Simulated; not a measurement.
# S4Al4O8, a composed functional: a self-consistent calculation at fixed positions

Program: an electronic-structure code (development build), plane waves with its own PAW datasets. The cell is a known structure type with other elements put in, then strained and with its atoms displaced. It was generated, and needn't be a real material.

## Input

Lengths are in Å, energies in eV and positions fractional. Keys for the starting density, mixing and convergence are left out.

```yaml
crystal:
  lattice:
    - [5.481324, -0.004139, -0.021145]
    - [-0.004139, 5.518349, 0.00264]
    - [-0.025914, 0.003236, 6.73303]
  atoms:
    - { symbol: S, position: [0.835652, 0.795603, 5.4e-05] }
    - { symbol: S, position: [0.695606, 0.309007, 0.24584] }
    - { symbol: S, position: [0.184805, 0.224157, 0.502012] }
    - { symbol: S, position: [0.293458, 0.708471, 0.74396] }
    - { symbol: Al, position: [0.179606, 0.159689, 0.992562] }
    - { symbol: Al, position: [0.294864, 0.665826, 0.273867] }
    - { symbol: Al, position: [0.824422, 0.828436, 0.491842] }
    - { symbol: Al, position: [0.643342, 0.324639, 0.734248] }
    - { symbol: O, position: [0.373975, 0.273842, 0.750735] }
    - { symbol: O, position: [0.22417, 0.852304, 0.021776] }
    - { symbol: O, position: [0.646915, 0.671169, 0.300698] }
    - { symbol: O, position: [0.7549, 0.152374, 0.518633] }
    - { symbol: O, position: [0.840688, 0.234667, 0.994658] }
    - { symbol: O, position: [0.725178, 0.686041, 0.755871] }
    - { symbol: O, position: [0.118543, 0.766196, 0.468519] }
    - { symbol: O, position: [0.30315, 0.321598, 0.233051] }
kpoints:
  mp_grid: { grid: [4, 3, 3], shift: [0.5, 0.0, 0.0] }
magnetization:
  spin_polarized: false
scf:
  occupations: { method: fermi_dirac }
  lower_state_search: "off"
hamiltonian:
  pseudopotentials: { kind: paw }
  xc: { exchange: b88, correlation: lda }
basis:
  ecutwfc: 420
```

## Result

- Free energy: -10504.9879 eV per cell, -656.5617 eV per atom (its zero depends on the PAW datasets)
- Energy extrapolated to zero smearing: -10504.8474 eV per cell
- Valence electrons: 84
- k-points at the start of the run: 18
- Spin: not polarised

Electrons near each atom are the smooth valence density's integral over a sphere (radii in Å: S 1.32, Al 1.40, O 0.95). The spheres may overlap, only waves up to 11 Å⁻¹ are summed, and the values aren't ionic charges.

| Atom | Electrons |
|---|---|
| S 1 | 5.30 |
| S 2 | 5.27 |
| S 3 | 5.24 |
| S 4 | 5.15 |
| Al 5 | 3.11 |
| Al 6 | 3.16 |
| Al 7 | 3.80 |
| Al 8 | 4.10 |
| O 9 | 5.92 |
| O 10 | 5.77 |
| O 11 | 5.75 |
| O 12 | 5.79 |
| O 13 | 5.70 |
| O 14 | 5.69 |
| O 15 | 5.91 |
| O 16 | 5.73 |

Long-wave Fourier components of the smooth valence density, as its integral over the cell times exp(-iG·r), in electrons:

| h k l | d, Å | Re | Im |
|---|---|---|---|
| 0 0 1 | 6.733 | -1.51 | -0.54 |
| 0 1 0 | 5.518 | -1.09 | -0.48 |
| 1 0 0 | 5.481 | -0.33 | 0.88 |
| 0 1 1 | 4.270 | -1.69 | 3.74 |
| 1 0 -1 | 4.267 | -0.20 | 2.05 |
| 0 1 -1 | 4.266 | 4.06 | -0.51 |
| 1 0 1 | 4.235 | 2.15 | 0.49 |
| 1 -1 0 | 3.892 | 6.03 | -5.19 |
| 1 1 0 | 3.886 | 6.13 | 2.93 |
| 1 -1 -1 | 3.378 | -2.14 | -1.07 |
| 1 1 -1 | 3.373 | 3.51 | -3.44 |
| 0 0 2 | 3.366 | 0.54 | 1.63 |
| 1 -1 1 | 3.361 | 0.06 | -1.98 |
| 1 1 1 | 3.359 | -0.79 | -7.74 |

This state isn't known to be the ground state.
